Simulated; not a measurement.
# Si4Ca2Be4, r2SCAN: a self-consistent calculation at fixed positions

Program: an electronic-structure code (development build), plane waves with its own PAW datasets. The cell is a known structure type with other elements put in, then strained and with its atoms displaced. It was generated, and needn't be a real material.

## Input

Lengths are in Å, energies in eV and positions fractional. Keys for the starting density, mixing and convergence are left out.

```yaml
crystal:
  lattice:
    - [3.900553, 0.010301, -0.007763]
    - [0.010301, 3.86567, -0.022721]
    - [-0.019156, -0.056069, 9.529099]
  atoms:
    - { symbol: Si, position: [0.218066, 0.22188, 0.377216] }
    - { symbol: Si, position: [0.780773, 0.786973, 0.61748] }
    - { symbol: Ca, position: [0.256113, 0.26225, 0.759943] }
    - { symbol: Ca, position: [0.697975, 0.798065, 0.273293] }
    - { symbol: Be, position: [0.299078, 0.314971, 0.116919] }
    - { symbol: Be, position: [0.675123, 0.74574, 0.892775] }
    - { symbol: Si, position: [0.691328, 0.296056, 0.004966] }
    - { symbol: Si, position: [0.258512, 0.698095, 0.991911] }
    - { symbol: Be, position: [0.785655, 0.191605, 0.495762] }
    - { symbol: Be, position: [0.233629, 0.777551, 0.477171] }
kpoints:
  mp_grid: { grid: [5, 5, 2], shift: [0.0, 0.5, 0.0] }
magnetization:
  spin_polarized: false
scf:
  occupations: { method: fermi_dirac, width: 0.0397 }
  lower_state_search: "off"
hamiltonian:
  pseudopotentials: { kind: paw }
  xc: r2scan
basis:
  ecutwfc: 500
```

## Result

- Free energy: -6570.6140 eV per cell, -657.0614 eV per atom (its zero depends on the PAW datasets)
- Energy extrapolated to zero smearing: -6570.6100 eV per cell
- Valence electrons: 44
- k-points at the start of the run: 26
- Spin: not polarised

Electrons near each atom are the smooth valence density's integral over a sphere (radii in Å: Si 1.40, Ca 1.40, Be 1.31). The spheres may overlap, only waves up to 11 Å⁻¹ are summed, and the values aren't ionic charges.

| Atom | Electrons |
|---|---|
| Si 1 | 3.77 |
| Si 2 | 3.55 |
| Ca 3 | 8.59 |
| Ca 4 | 8.67 |
| Be 5 | 2.60 |
| Be 6 | 2.54 |
| Si 7 | 3.88 |
| Si 8 | 3.93 |
| Be 9 | 2.42 |
| Be 10 | 2.33 |

Long-wave Fourier components of the smooth valence density, as its integral over the cell times exp(-iG·r), in electrons:

| h k l | d, Å | Re | Im |
|---|---|---|---|
| 0 0 1 | 9.528 | 0.29 | -0.33 |
| 0 0 2 | 4.764 | -6.78 | 3.68 |
| 1 0 0 | 3.901 | -3.04 | -0.58 |
| 0 1 0 | 3.865 | 1.24 | -0.21 |
| 1 0 -1 | 3.615 | -11.0 | -3.24 |
| 1 0 1 | 3.605 | 7.22 | 0.24 |
| 0 1 -1 | 3.597 | -11.8 | 0.89 |
| 0 1 1 | 3.567 | 6.33 | -3.45 |
| 0 0 3 | 3.176 | 3.60 | -0.58 |
| 1 0 -2 | 3.024 | 0.98 | 1.15 |
| 0 1 -2 | 3.019 | -1.38 | -0.12 |
| 1 0 2 | 3.012 | 2.14 | -0.04 |
| 0 1 2 | 2.985 | -1.76 | 1.24 |
| 1 1 0 | 2.753 | -9.91 | 0.98 |

This state isn't known to be the ground state.
